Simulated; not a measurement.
# Nb4Cl12, a composed functional +U: a self-consistent calculation at fixed positions

Program: an electronic-structure code (development build), plane waves with its own PAW datasets. The cell is a known structure type with other elements put in, at an estimated volume. It was generated, and needn't be a real material.

## Input

Lengths are in Å, energies in eV and positions fractional. Keys for the starting density, mixing and convergence are left out.

```yaml
crystal:
  lattice:
    - [3.074879, 5.325843, 0.0]
    - [-3.074879, 5.325843, 0.0]
    - [0.0, 0.0, 11.730893]
  atoms:
    - { symbol: Nb, position: [0.0, 0.0, 0.75] }
    - { symbol: Nb, position: [0.0, 0.0, 0.25] }
    - { symbol: Nb, position: [0.6667, 0.6666, 0.75] }
    - { symbol: Nb, position: [0.3333, 0.3334, 0.25] }
    - { symbol: Cl, position: [0.9919, 0.3351, 0.6326] }
    - { symbol: Cl, position: [0.673, 0.9919, 0.6326] }
    - { symbol: Cl, position: [0.3351, 0.673, 0.6326] }
    - { symbol: Cl, position: [0.673, 0.3351, 0.8674] }
    - { symbol: Cl, position: [0.3351, 0.9919, 0.8674] }
    - { symbol: Cl, position: [0.9919, 0.673, 0.8674] }
    - { symbol: Cl, position: [0.0081, 0.6649, 0.3674] }
    - { symbol: Cl, position: [0.327, 0.0081, 0.3674] }
    - { symbol: Cl, position: [0.6649, 0.327, 0.3674] }
    - { symbol: Cl, position: [0.327, 0.6649, 0.1326] }
    - { symbol: Cl, position: [0.6649, 0.0081, 0.1326] }
    - { symbol: Cl, position: [0.0081, 0.327, 0.1326] }
kpoints:
  mp_grid: { grid: [4, 4, 2], shift: [0.0, 0.0, 0.0] }
magnetization:
  spin_polarized: false
scf:
  occupations: { method: fermi_dirac }
  lower_state_search: "off"
hamiltonian:
  pseudopotentials: { kind: paw }
  xc: { exchange: b88, correlation: lyp }
  hubbard:
    projectors: all-electron-ortho-atomic
    sites: [{ species: Nb, l: d, u_eff: 2.94 }]
basis:
  ecutwfc: 420
```

## Result

- Free energy: -31280.9986 eV per cell, -1955.0624 eV per atom (its zero depends on the PAW datasets)
- Energy extrapolated to zero smearing: -31280.9708 eV per cell
- Valence electrons: 136
- k-points at the start of the run: 14
- Spin: not polarised

Electrons near each atom are the smooth valence density's integral over a sphere (radii in Å: Nb 1.40, Cl 1.28). The spheres may overlap, only waves up to 11 Å⁻¹ are summed, and the values aren't ionic charges.

| Atom | Electrons |
|---|---|
| Nb 1 | 11.30 |
| Nb 2 | 11.30 |
| Nb 3 | 11.34 |
| Nb 4 | 11.34 |
| Cl 5 | 6.32 |
| Cl 6 | 6.32 |
| Cl 7 | 6.32 |
| Cl 8 | 6.32 |
| Cl 9 | 6.32 |
| Cl 10 | 6.32 |
| Cl 11 | 6.32 |
| Cl 12 | 6.32 |
| Cl 13 | 6.32 |
| Cl 14 | 6.32 |
| Cl 15 | 6.32 |
| Cl 16 | 6.32 |

Eigenvalues of the Hubbard occupation matrices (for one spin):

- Nb 1 4d: 0.20 0.20 0.31 0.31 0.89
- Nb 2 4d: 0.20 0.20 0.31 0.31 0.89
- Nb 3 4d: 0.20 0.20 0.32 0.32 0.88
- Nb 4 4d: 0.20 0.20 0.32 0.32 0.88

Long-wave Fourier components of the smooth valence density, as the integral over the cell of the density times exp(-iG·r), in electrons:

| h k l | d, Å | Re | Im |
|---|---|---|---|
| 0 0 2 | 5.865 | -48.6 | 0.00 |
| 0 1 0 | 5.326 | 10.7 | 0.00 |
| 1 0 0 | 5.326 | 10.7 | 0.00 |
| 1 1 0 | 5.326 | 10.7 | 0.00 |
| 0 1 1 | 4.849 | -18.0 | 0.00 |
| 0 1 -1 | 4.849 | 18.0 | 0.00 |
| 1 0 1 | 4.849 | -18.0 | 0.00 |
| 1 0 -1 | 4.849 | 18.0 | 0.00 |
| 1 1 1 | 4.849 | 18.0 | 0.00 |
| 1 1 -1 | 4.849 | -18.0 | 0.00 |
| 0 1 2 | 3.943 | -8.47 | 0.00 |
| 0 1 -2 | 3.943 | -8.47 | 0.00 |
| 1 0 2 | 3.943 | -8.49 | 0.00 |
| 1 0 -2 | 3.943 | -8.48 | 0.00 |

This state isn't known to be the ground state.
